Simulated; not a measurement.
# Pb2Ga4N8, PBE: a self-consistent calculation at fixed positions

Program: an electronic-structure code (development build), plane waves with its own PAW datasets. The cell is a known structure type with other elements put in, then strained and with its atoms displaced. It was generated, and needn't be a real material.

## Input

Lengths are in Å, energies in eV and positions fractional. Keys for the starting density, mixing and convergence are left out.

```yaml
crystal:
  lattice:
    - [-8.704266, -0.284214, -0.206434]
    - [0.125666, -0.018222, 5.223654]
    - [0.21901, 4.855408, 2.595379]
  atoms:
    - { symbol: Pb, position: [0.75313, 0.980653, 0.038295] }
    - { symbol: Pb, position: [0.253633, 0.030023, 0.958826] }
    - { symbol: Ga, position: [0.939208, 0.287141, 0.333332] }
    - { symbol: Ga, position: [0.066466, 0.624136, 0.656834] }
    - { symbol: Ga, position: [0.538711, 0.292537, 0.322691] }
    - { symbol: Ga, position: [0.454484, 0.637029, 0.647015] }
    - { symbol: "N", position: [0.945417, 0.672071, 0.36218] }
    - { symbol: "N", position: [0.070414, 0.017006, 0.637585] }
    - { symbol: "N", position: [0.563571, 0.605997, 0.358417] }
    - { symbol: "N", position: [0.437206, 0.02314, 0.627216] }
    - { symbol: "N", position: [0.984674, 0.328792, 0.987463] }
    - { symbol: "N", position: [0.48687, 0.29284, 0.037151] }
    - { symbol: "N", position: [0.743625, 0.06301, 0.403766] }
    - { symbol: "N", position: [0.242101, 0.515521, 0.629626] }
kpoints:
  mp_grid: { grid: [2, 4, 4], shift: [0.0, 0.5, 0.5] }
magnetization:
  spin_polarized: false
scf:
  occupations: { method: fermi_dirac }
  lower_state_search: "off"
hamiltonian:
  pseudopotentials: { kind: paw }
  xc: pbe
basis:
  ecutwfc: 420
```

## Result

- Free energy: -42000.9369 eV per cell, -3000.0669 eV per atom (its zero depends on the PAW datasets)
- Energy extrapolated to zero smearing: -42000.6822 eV per cell
- Valence electrons: 120
- k-points at the start of the run: 16
- Spin: not polarised

Electrons near each atom are the smooth valence density's integral over a sphere (radii in Å: Pb 1.40, Ga 1.40, N 1.02). The spheres may overlap, only waves up to 11 Å⁻¹ are summed, and the values aren't ionic charges.

| Atom | Electrons |
|---|---|
| Pb 1 | 11.88 |
| Pb 2 | 11.90 |
| Ga 3 | 12.76 |
| Ga 4 | 13.65 |
| Ga 5 | 14.07 |
| Ga 6 | 12.59 |
| N 7 | 4.72 |
| N 8 | 4.65 |
| N 9 | 4.78 |
| N 10 | 4.67 |
| N 11 | 4.70 |
| N 12 | 4.93 |
| N 13 | 4.62 |
| N 14 | 4.90 |

Long-wave Fourier components of the smooth valence density, as its integral over the cell times exp(-iG·r), in electrons:

| h k l | d, Å | Re | Im |
|---|---|---|---|
| 1 0 0 | 8.683 | -1.07 | -1.26 |
| 0 0 1 | 4.857 | -12.0 | -1.47 |
| 0 1 0 | 4.615 | -0.03 | -9.59 |
| 0 1 1 | 4.580 | -1.63 | -12.0 |
| 1 0 -1 | 4.361 | -26.2 | -1.27 |
| 2 0 0 | 4.341 | 24.9 | 1.24 |
| 1 -1 -1 | 4.178 | 10.8 | -3.33 |
| 1 0 1 | 4.126 | 26.7 | 3.16 |
| 1 -1 0 | 4.095 | -7.71 | 4.81 |
| 1 1 0 | 4.056 | 7.71 | 7.20 |
| 1 1 1 | 3.934 | -7.46 | -6.52 |
| 2 0 -1 | 3.347 | -29.0 | 5.83 |
| 2 -1 -1 | 3.272 | -28.3 | 0.98 |
| 2 -1 0 | 3.181 | -33.5 | 7.95 |

This state isn't known to be the ground state.
